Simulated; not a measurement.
# Cu5Y, a composed functional: a self-consistent calculation at fixed positions

Program: an electronic-structure code (development build), plane waves with its own PAW datasets. The cell is a slab in vacuum. It was generated, and needn't be a real material.

## Input

Lengths are in Å, energies in eV and positions fractional. Keys for the starting density, mixing and convergence are left out.

```yaml
crystal:
  lattice:
    - [4.147302, 0.0, 0.0]
    - [0.169745, -8.809757, 0.0]
    - [0.0, 0.0, 18.39596458]
  atoms:
    - { symbol: Cu, position: [0.491765, 0.636069, 0.53530184] }
    - { symbol: Cu, position: [0.492156, 0.387016, 0.47629861] }
    - { symbol: Cu, position: [0.517709, 0.146885, 0.53794214] }
    - { symbol: Cu, position: [0.000636, 0.534751, 0.46205786] }
    - { symbol: Cu, position: [0.995754, 0.234193, 0.46576373] }
    - { symbol: "Y", position: [0.99553, 0.874119, 0.46639374] }
kpoints:
  mp_grid: { grid: [4, 2, 1], shift: [0.5, 0.0, 0.0] }
magnetization:
  spin_polarized: false
scf:
  occupations: { method: fermi_dirac }
  lower_state_search: "off"
hamiltonian:
  pseudopotentials: { kind: paw }
  xc: { exchange: r2scan, correlation: pbe }
efield:
  axis: 3
  dipole_correction: true
basis:
  ecutwfc: 500
```

## Result

- Free energy: -37004.5428 eV per cell, -6167.4238 eV per atom (its zero depends on the PAW datasets)
- Energy extrapolated to zero smearing: -37004.5100 eV per cell
- Valence electrons: 106
- k-points at the start of the run: 4
- Spin: not polarised

Electrons near each atom are the smooth valence density's integral over a sphere (radii in Å: Cu 1.40, Y 1.40). The spheres may overlap, only waves up to 11 Å⁻¹ are summed, and the values aren't ionic charges.

| Atom | Electrons |
|---|---|
| Cu 1 | 18.23 |
| Cu 2 | 18.52 |
| Cu 3 | 18.22 |
| Cu 4 | 18.39 |
| Cu 5 | 18.38 |
| Y 6 | 8.59 |

Long-wave Fourier components of the smooth valence density, as its integral over the cell times exp(-iG·r), in electrons:

| h k l | d, Å | Re | Im |
|---|---|---|---|
| 0 0 1 | 18.396 | -102 | -4.88 |
| 0 0 2 | 9.198 | 92.7 | 9.16 |
| 0 1 0 | 8.810 | -24.3 | -20.2 |
| 0 1 1 | 7.946 | 20.7 | 24.3 |
| 0 1 -1 | 7.946 | 26.7 | 15.2 |
| 0 1 2 | 6.362 | -16.2 | -27.1 |
| 0 1 -2 | 6.362 | -27.8 | -9.73 |
| 0 0 3 | 6.132 | -78.0 | -12.5 |
| 0 1 3 | 5.033 | 11.0 | 28.5 |
| 0 1 -3 | 5.033 | 27.8 | 4.16 |
| 0 0 4 | 4.599 | 60.3 | 14.8 |
| 0 2 0 | 4.405 | -5.68 | -19.3 |
| 0 2 1 | 4.284 | 14.2 | 16.4 |
| 0 2 -1 | 4.284 | -3.16 | 20.4 |

This state isn't known to be the ground state.
